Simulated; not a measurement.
# Y4V2N8, PBEsol +U: a self-consistent calculation at fixed positions

Program: an electronic-structure code (development build), plane waves with its own PAW datasets. The cell is a known structure type with other elements put in, at an estimated volume. It was generated, and needn't be a real material.

## Input

Lengths are in Å, energies in eV and positions fractional. Keys for the starting density, mixing and convergence are left out.

```yaml
crystal:
  lattice:
    - [1.89204551, 5.67613754, -6.1978434]
    - [3.78409203, 0.0, 0.0]
    - [-1.89204551, 1.89204652, 6.1978434]
  atoms:
    - { symbol: "Y", position: [0.32231, 0.35538, 0.03307] }
    - { symbol: "Y", position: [0.82231, 0.35538, 0.53307] }
    - { symbol: "Y", position: [0.17769, 0.64462, 0.46693] }
    - { symbol: "Y", position: [0.67769, 0.64462, 0.96693] }
    - { symbol: V, position: [0.0, 0.0, 0.0] }
    - { symbol: V, position: [0.5, 0.0, 0.5] }
    - { symbol: "N", position: [0.25, 0.0, 0.25] }
    - { symbol: "N", position: [0.75, 0.0, 0.75] }
    - { symbol: "N", position: [0.0, 0.5, 0.0] }
    - { symbol: "N", position: [0.5, 0.5, 0.5] }
    - { symbol: "N", position: [0.42105, 0.1579, 0.73685] }
    - { symbol: "N", position: [0.92105, 0.1579, 0.23685] }
    - { symbol: "N", position: [0.07895, 0.8421, 0.76315] }
    - { symbol: "N", position: [0.57895, 0.8421, 0.26315] }
kpoints:
  mp_grid: { grid: [3, 5, 3], shift: [0.0, 0.0, 0.5] }
magnetization:
  spin_polarized: true
scf:
  occupations: { method: fermi_dirac }
hamiltonian:
  pseudopotentials: { kind: paw }
  xc: pbesol
  hubbard:
    projectors: all-electron-ortho-atomic
    sites: [{ species: V, l: d, u_eff: 6.52 }]
    double_counting: amf
basis:
  ecutwfc: 420
```

## Result

- Free energy: -23995.1907 eV per cell, -1713.9422 eV per atom (its zero depends on the PAW datasets)
- Energy extrapolated to zero smearing: -23995.0589 eV per cell
- Valence electrons: 110
- k-points at the start of the run: 23
- Spin: collinear, with every site's spin moment under 0.01 μB

Electrons near each atom are the smooth valence density's integral over a sphere (radii in Å: Y 1.40, V 1.40, N 1.02). The spheres may overlap, only waves up to 11 Å⁻¹ are summed, and the values aren't ionic charges.

| Atom | Electrons |
|---|---|
| Y 1 | 8.82 |
| Y 2 | 8.82 |
| Y 3 | 8.82 |
| Y 4 | 8.82 |
| V 5 | 13.93 |
| V 6 | 13.93 |
| N 7 | 4.93 |
| N 8 | 4.93 |
| N 9 | 4.93 |
| N 10 | 4.93 |
| N 11 | 4.74 |
| N 12 | 4.74 |
| N 13 | 4.74 |
| N 14 | 4.74 |

Long-wave Fourier components of the smooth valence density, as its integral over the cell times exp(-iG·r), in electrons:

| h k l | d, Å | Re | Im |
|---|---|---|---|
| 1 0 -1 | 6.198 | 25.2 | 0.00 |
| 1 0 1 | 3.619 | 11.5 | 0.00 |
| 0 1 0 | 3.619 | 11.5 | 0.00 |
| 1 1 -1 | 3.619 | 11.5 | 0.00 |
| 2 0 0 | 3.619 | 11.5 | 0.00 |
| 2 0 -2 | 3.099 | 2.27 | 0.00 |
| 0 0 2 | 2.791 | 20.4 | 0.00 |
| 1 -1 -1 | 2.791 | 20.4 | 0.00 |
| 2 1 -2 | 2.791 | 20.4 | 0.00 |
| 3 0 -1 | 2.791 | 20.4 | 0.00 |
| 1 -1 1 | 2.676 | 33.3 | 0.00 |
| 2 1 0 | 2.676 | 33.3 | 0.00 |
| 0 1 -2 | 2.457 | -5.84 | 0.00 |
| 1 1 1 | 2.457 | -5.84 | 0.00 |

This state isn't known to be the ground state.
